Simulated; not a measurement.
# FN2Be2, PBE: a self-consistent calculation at fixed positions

Program: an electronic-structure code (development build), plane waves with its own PAW datasets. The cell is a known structure type with other elements put in, at an estimated volume. It was generated, and needn't be a real material.

## Input

Lengths are in Å, energies in eV and positions fractional. Keys for the starting density, mixing and convergence are left out.

```yaml
crystal:
  lattice:
    - [1.42638, 2.470558, 0.0]
    - [-1.42638, 2.470558, 0.0]
    - [0.0, 0.0, 4.911462]
  atoms:
    - { symbol: F, position: [0.0, 0.0, 0.0] }
    - { symbol: "N", position: [0.33333, 0.33334, 0.2759] }
    - { symbol: "N", position: [0.66667, 0.66666, 0.7241] }
    - { symbol: Be, position: [0.33333, 0.33334, 0.622] }
    - { symbol: Be, position: [0.66667, 0.66666, 0.378] }
kpoints:
  mp_grid: { grid: [7, 7, 4], shift: [0.0, 0.0, 0.5] }
magnetization:
  spin_polarized: false
scf:
  occupations: { method: fermi_dirac }
  lower_state_search: "off"
hamiltonian:
  pseudopotentials: { kind: paw }
  xc: pbe
basis:
  ecutwfc: 420
```

## Result

- Free energy: -1756.8045 eV per cell, -351.3609 eV per atom (its zero depends on the PAW datasets)
- Energy extrapolated to zero smearing: -1756.7485 eV per cell
- Valence electrons: 21
- k-points at the start of the run: 24
- Spin: not polarised

Electrons near each atom are the smooth valence density's integral over a sphere (radii in Å: F 0.96, N 1.02, Be 1.31). The spheres may overlap, only waves up to 11 Å⁻¹ are summed, and the values aren't ionic charges.

| Atom | Electrons |
|---|---|
| F 1 | 6.52 |
| N 2 | 4.87 |
| N 3 | 4.87 |
| Be 4 | 3.98 |
| Be 5 | 3.98 |

Long-wave Fourier components of the smooth valence density, as its integral over the cell times exp(-iG·r), in electrons:

| h k l | d, Å | Re | Im |
|---|---|---|---|
| 0 0 1 | 4.912 | 3.10 | 0.00 |
| 0 1 0 | 2.471 | 1.63 | 0.00 |
| 1 0 0 | 2.471 | 1.63 | 0.00 |
| 1 1 0 | 2.471 | 1.63 | 0.00 |
| 0 0 2 | 2.456 | -0.47 | 0.00 |
| 0 1 1 | 2.207 | 1.07 | 0.00 |
| 0 1 -1 | 2.207 | 8.80 | 0.00 |
| 1 0 1 | 2.207 | 1.07 | 0.00 |
| 1 0 -1 | 2.207 | 8.80 | 0.00 |
| 1 1 1 | 2.207 | 8.80 | 0.00 |
| 1 1 -1 | 2.207 | 1.07 | 0.00 |
| 0 1 2 | 1.742 | 5.70 | 0.00 |
| 0 1 -2 | 1.742 | 3.81 | 0.00 |
| 1 0 2 | 1.742 | 5.70 | 0.00 |

This state isn't known to be the ground state.
